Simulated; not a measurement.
# Ni3O3RuNLi, r2SCAN: a self-consistent calculation at fixed positions

Program: an electronic-structure code (development build), plane waves with its own PAW datasets. The cell is a stack of two films. It was generated, and needn't be a real material.

## Input

Lengths are in Å, energies in eV and positions fractional. Keys for the starting density, mixing and convergence are left out.

```yaml
crystal:
  lattice:
    - [3.422526, -0.055899, -0.028203]
    - [1.662852, 2.887796, -0.000375]
    - [-0.085902, 0.048278, 10.140556]
  atoms:
    - { symbol: Ni, position: [0.397994, 0.637241, 0.124316], spin: -2.0 }
    - { symbol: Ni, position: [0.708532, 0.041431, 0.306357], spin: 2.0 }
    - { symbol: Ni, position: [0.036527, 0.322963, 0.487809], spin: 2.0 }
    - { symbol: O, position: [0.685764, 0.997075, 0.048321], spin: 0.0 }
    - { symbol: O, position: [0.067973, 0.320459, 0.224047], spin: 0.0 }
    - { symbol: O, position: [0.369238, 0.651609, 0.389859], spin: 0.0 }
    - { symbol: Ru, position: [0.31217, 0.853315, 0.655338], spin: -2.0 }
    - { symbol: "N", position: [0.301418, 0.881633, 0.881656], spin: 0.0 }
    - { symbol: Li, position: [0.641603, 0.211583, 0.871556], spin: 0.0 }
kpoints:
  mp_grid: { grid: [6, 6, 2], shift: [0.0, 0.0, 0.5] }
magnetization:
  spin_polarized: true
scf:
  occupations: { method: fermi_dirac }
hamiltonian:
  pseudopotentials: { kind: paw }
  xc: r2scan
basis:
  ecutwfc: 500
```

## Result

- Free energy: -25713.4115 eV per cell, -2857.0457 eV per atom (its zero depends on the PAW datasets)
- Energy extrapolated to zero smearing: -25713.3501 eV per cell
- Valence electrons: 96
- k-points at the start of the run: 36
- Spin: collinear
- Total spin moment of the cell: about -1.6 μB

Electrons near each atom are the smooth valence density's integral over a sphere (radii in Å: Ni 1.38, O 0.95, Ru 1.40, N 1.02, Li 1.40). The spheres may overlap, only waves up to 11 Å⁻¹ are summed, and the values aren't ionic charges. The spin moments are the program's own, from other spheres that don't overlap.

| Atom | Electrons | Spin moment, μB |
|---|---|---|
| Ni 1 | 17.38 | -1.47 |
| Ni 2 | 17.62 | 1.49 |
| Ni 3 | 17.64 | -1.25 |
| O 4 | 5.58 | 0.14 |
| O 5 | 5.67 | 0.08 |
| O 6 | 5.66 | 0.00 |
| Ru 7 | 14.81 | -1.57 |
| N 8 | 4.42 | 1.04 |
| Li 9 | 3.83 | 0.02 |

Long-wave Fourier components of the smooth valence density, as its integral over the cell times exp(-iG·r), in electrons:

| h k l | d, Å | Re | Im |
|---|---|---|---|
| 0 0 1 | 10.139 | -12.0 | -23.3 |
| 0 0 2 | 5.070 | -0.35 | -8.15 |
| 0 0 3 | 3.380 | -1.78 | -3.55 |
| 1 0 0 | 2.993 | -7.60 | -9.60 |
| 0 1 0 | 2.914 | 6.74 | 2.07 |
| 1 1 0 | 2.909 | 10.8 | -8.82 |
| 1 0 -1 | 2.886 | -29.2 | -1.26 |
| 1 0 1 | 2.856 | -5.83 | 6.22 |
| 0 1 1 | 2.808 | -4.82 | 16.1 |
| 1 1 -1 | 2.803 | -3.82 | 12.4 |
| 0 1 -1 | 2.794 | 4.62 | 9.96 |
| 1 1 1 | 2.789 | 25.8 | 8.57 |
| 1 0 -2 | 2.599 | 26.6 | -13.1 |
| 1 0 2 | 2.556 | -5.77 | 2.20 |

This state isn't known to be the ground state.
